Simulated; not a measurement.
# Ga4Li4Se8, a composed functional: a self-consistent calculation at fixed positions

Program: an electronic-structure code (development build), plane waves with its own PAW datasets. The cell is a known structure type with other elements put in, at an estimated volume. It was generated, and needn't be a real material.

## Input

Lengths are in Å, energies in eV and positions fractional. Keys for the starting density, mixing and convergence are left out.

```yaml
crystal:
  lattice:
    - [6.73309, 0.0, 0.0]
    - [0.0, 8.128232, 0.0]
    - [0.0, 0.0, 6.427308]
  atoms:
    - { symbol: Ga, position: [0.07347, 0.87402, 0.62281] }
    - { symbol: Ga, position: [0.92653, 0.12598, 0.12281] }
    - { symbol: Ga, position: [0.42653, 0.37402, 0.12281] }
    - { symbol: Ga, position: [0.57347, 0.62598, 0.62281] }
    - { symbol: Li, position: [0.417, 0.877, 0.116] }
    - { symbol: Li, position: [0.583, 0.123, 0.616] }
    - { symbol: Li, position: [0.083, 0.377, 0.616] }
    - { symbol: Li, position: [0.917, 0.623, 0.116] }
    - { symbol: Se, position: [0.0662, 0.8836, 0.9894] }
    - { symbol: Se, position: [0.9338, 0.1164, 0.4894] }
    - { symbol: Se, position: [0.4338, 0.3836, 0.4894] }
    - { symbol: Se, position: [0.5662, 0.6164, 0.9894] }
    - { symbol: Se, position: [0.9056, 0.6367, 0.508] }
    - { symbol: Se, position: [0.0944, 0.3633, 0.008] }
    - { symbol: Se, position: [0.5944, 0.1367, 0.008] }
    - { symbol: Se, position: [0.4056, 0.8633, 0.508] }
kpoints:
  mp_grid: { grid: [3, 3, 3], shift: [0.0, 0.0, 0.0] }
magnetization:
  spin_polarized: false
scf:
  occupations: { method: fermi_dirac }
  lower_state_search: "off"
hamiltonian:
  pseudopotentials: { kind: paw }
  xc:
    exchange: { pbe: { weight: 1.0, kappa: 0.715, mu: 0.1494 } }
    correlation: pbesol
basis:
  ecutwfc: 420
```

## Result

- Free energy: -59351.1039 eV per cell, -3709.4440 eV per atom (its zero depends on the PAW datasets)
- Energy extrapolated to zero smearing: -59351.1039 eV per cell
- Valence electrons: 192
- k-points at the start of the run: 8
- Spin: not polarised

Electrons near each atom are the smooth valence density's integral over a sphere (radii in Å: Ga 1.40, Li 1.40, Se 1.40). The spheres may overlap, only waves up to 11 Å⁻¹ are summed, and the values aren't ionic charges.

| Atom | Electrons |
|---|---|
| Ga 1 | 12.32 |
| Ga 2 | 12.32 |
| Ga 3 | 12.32 |
| Ga 4 | 12.32 |
| Li 5 | 2.86 |
| Li 6 | 2.86 |
| Li 7 | 2.86 |
| Li 8 | 2.86 |
| Se 9 | 15.18 |
| Se 10 | 15.18 |
| Se 11 | 15.18 |
| Se 12 | 15.18 |
| Se 13 | 15.17 |
| Se 14 | 15.17 |
| Se 15 | 15.17 |
| Se 16 | 15.17 |

Long-wave Fourier components of the smooth valence density, as its integral over the cell times exp(-iG·r), in electrons:

| h k l | d, Å | Re | Im |
|---|---|---|---|
| 1 1 0 | 5.185 | 29.8 | 0.00 |
| 1 -1 0 | 5.185 | 29.8 | 0.00 |
| 0 1 1 | 5.042 | -22.1 | -22.6 |
| 0 1 -1 | 5.042 | 22.1 | -22.6 |
| 0 2 0 | 4.064 | -2.28 | 0.00 |
| 1 1 1 | 4.036 | 8.96 | 10.2 |
| 1 1 -1 | 4.036 | -8.96 | 10.2 |
| 1 -1 1 | 4.036 | 8.96 | 10.2 |
| 1 -1 -1 | 4.036 | -8.96 | 10.2 |
| 1 2 0 | 3.479 | 66.8 | 0.00 |
| 1 -2 0 | 3.479 | -66.8 | 0.00 |
| 2 0 0 | 3.366 | 76.1 | 0.00 |
| 0 0 2 | 3.214 | 92.5 | -43.5 |
| 2 1 0 | 3.110 | 6.67 | 0.00 |

This state isn't known to be the ground state.
